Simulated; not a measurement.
# Sr2PdO3, PBE0: a self-consistent calculation at fixed positions

Program: an electronic-structure code (development build), plane waves with its own PAW datasets. The cell is strained, with displaced atoms. It was generated, and needn't be a real material.

## Input

Lengths are in Å, energies in eV and positions fractional. Keys for the starting density, mixing and convergence are left out.

```yaml
crystal:
  lattice:
    - [0.039915, 3.4992, -0.069052]
    - [3.83176, 0.044713, -0.014132]
    - [1.958691, 1.897046, -6.438002]
  atoms:
    - { symbol: Sr, position: [0.366246, 0.352625, 0.280086] }
    - { symbol: Sr, position: [0.588329, 0.648724, 0.71254] }
    - { symbol: Pd, position: [0.98237, 0.025158, 0.997284], spin: 1.0 }
    - { symbol: O, position: [0.028648, 0.499546, 0.997124] }
    - { symbol: O, position: [0.169398, 0.098386, 0.687715] }
    - { symbol: O, position: [0.840495, 0.875377, 0.312282] }
kpoints:
  mp_grid: { grid: [3, 3, 2], shift: [0, 0, 0] }
magnetization:
  spin_polarized: true
scf:
  occupations: { method: fermi_dirac, width: 0.0143 }
hamiltonian:
  pseudopotentials: { kind: paw }
  xc: pbe0
basis:
  ecutwfc: 420
```

## Result

The hybrid ran on the mesh above. Its free energy and density were then corrected to a 5×5×3 mesh, by adding the change that a PBE run showed between the two meshes.

- Free energy: -15774.0146 eV per cell, -2629.0024 eV per atom (its zero depends on the PAW datasets)
- Valence electrons: 56
- k-points at the start of the run: 10
- Spin: collinear, with every site's spin moment under 0.01 μB

Electrons near each atom are the smooth valence density's integral over a sphere (radii in Å: Sr 1.40, Pd 1.40, O 0.95). The spheres may overlap, only waves up to 11 Å⁻¹ are summed, and the values aren't ionic charges.

| Atom | Electrons |
|---|---|
| Sr 1 | 8.16 |
| Sr 2 | 8.26 |
| Pd 3 | 18.04 |
| O 4 | 5.89 |
| O 5 | 5.72 |
| O 6 | 5.70 |

Long-wave Fourier components of the smooth valence density, as the integral over the cell of the density times exp(-iG·r), in electrons:

| h k l | d, Å | Re | Im |
|---|---|---|---|
| 0 0 1 | 6.393 | 14.0 | 0.31 |
| 0 1 1 | 3.676 | 3.54 | -1.87 |
| 0 1 0 | 3.663 | 8.89 | -1.43 |
| 1 0 1 | 3.407 | 18.2 | -0.21 |
| 1 0 0 | 3.340 | 14.0 | -0.78 |
| 0 0 2 | 3.196 | 0.87 | 0.15 |
| 0 1 2 | 2.858 | 5.61 | -1.97 |
| 0 1 -1 | 2.840 | 6.66 | -2.74 |
| 1 0 2 | 2.757 | 14.4 | 2.70 |
| 1 0 -1 | 2.653 | 12.3 | 1.15 |
| 1 1 1 | 2.612 | 21.8 | 2.02 |
| 1 -1 0 | 2.554 | 20.4 | 3.59 |
| 1 1 2 | 2.447 | -1.30 | -0.22 |
| 1 -1 1 | 2.392 | 1.87 | 2.85 |

This state isn't known to be the ground state.
